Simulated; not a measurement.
# Ru3CoS8, a composed functional: a self-consistent calculation at fixed positions

Program: an electronic-structure code (development build), plane waves with its own PAW datasets. The cell is a crystal's, with a point defect. It was generated, and needn't be a real material.

## Input

Lengths are in Å, energies in eV and positions fractional. Keys for the starting density, mixing and convergence are left out.

```yaml
crystal:
  lattice:
    - [5.553034, -0.017787, -0.025534]
    - [-0.017787, 5.602737, 0.041595]
    - [-0.025534, 0.041595, 5.57618]
  atoms:
    - { symbol: Ru, position: [0.992833, 0.00351, 0.997296] }
    - { symbol: Ru, position: [0.491483, 0.993698, 0.491435] }
    - { symbol: Co, position: [0.494551, 0.497893, 0.993246] }
    - { symbol: Ru, position: [0.991346, 0.490024, 0.493043] }
    - { symbol: S, position: [0.636866, 0.62937, 0.623216] }
    - { symbol: S, position: [0.864462, 0.37095, 0.123967] }
    - { symbol: S, position: [0.129331, 0.882335, 0.366872] }
    - { symbol: S, position: [0.3735, 0.116833, 0.880544] }
    - { symbol: S, position: [0.376609, 0.376315, 0.377207] }
    - { symbol: S, position: [0.116659, 0.615761, 0.861829] }
    - { symbol: S, position: [0.863372, 0.116982, 0.628315] }
    - { symbol: S, position: [0.628885, 0.873327, 0.112513] }
kpoints:
  mp_grid: { grid: [3, 3, 3], shift: [0.0, 0.5, 0.0] }
magnetization:
  spin_polarized: false
scf:
  occupations: { method: cold, width: 0.1909 }
  lower_state_search: "off"
hamiltonian:
  pseudopotentials: { kind: paw }
  xc: { exchange: r2scan, correlation: pbe }
basis:
  ecutwfc: 500
```

## Result

- Free energy: -30055.1828 eV per cell, -2504.5986 eV per atom (its zero depends on the PAW datasets)
- Energy extrapolated to zero smearing: -30055.1793 eV per cell
- Valence electrons: 113
- k-points at the start of the run: 14
- Spin: not polarised

Electrons near each atom are the smooth valence density's integral over a sphere (radii in Å: Ru 1.40, Co 1.39, S 1.32). The spheres may overlap, only waves up to 11 Å⁻¹ are summed, and the values aren't ionic charges.

| Atom | Electrons |
|---|---|
| Ru 1 | 15.76 |
| Ru 2 | 15.70 |
| Co 3 | 17.03 |
| Ru 4 | 15.69 |
| S 5 | 5.60 |
| S 6 | 5.59 |
| S 7 | 5.68 |
| S 8 | 5.54 |
| S 9 | 5.54 |
| S 10 | 5.52 |
| S 11 | 5.69 |
| S 12 | 5.60 |

Long-wave Fourier components of the smooth valence density, as its integral over the cell times exp(-iG·r), in electrons:

| h k l | d, Å | Re | Im |
|---|---|---|---|
| 0 1 0 | 5.602 | -1.33 | -0.77 |
| 0 0 1 | 5.575 | 1.96 | -0.11 |
| 1 0 0 | 5.553 | -1.79 | 0.93 |
| 0 1 1 | 3.982 | -2.38 | -0.94 |
| 1 -1 0 | 3.956 | 2.26 | 0.72 |
| 1 0 -1 | 3.953 | -1.97 | 0.23 |
| 1 1 0 | 3.931 | 2.10 | -1.50 |
| 0 1 -1 | 3.923 | -1.62 | 0.32 |
| 1 0 1 | 3.917 | -2.81 | 0.24 |
| 1 -1 -1 | 3.253 | 36.5 | -0.23 |
| 1 1 1 | 3.219 | 35.1 | 3.52 |
| 1 1 -1 | 3.207 | 36.2 | 1.71 |
| 1 -1 1 | 3.201 | 35.2 | 2.38 |
| 0 2 0 | 2.801 | 39.8 | 1.79 |

This state isn't known to be the ground state.
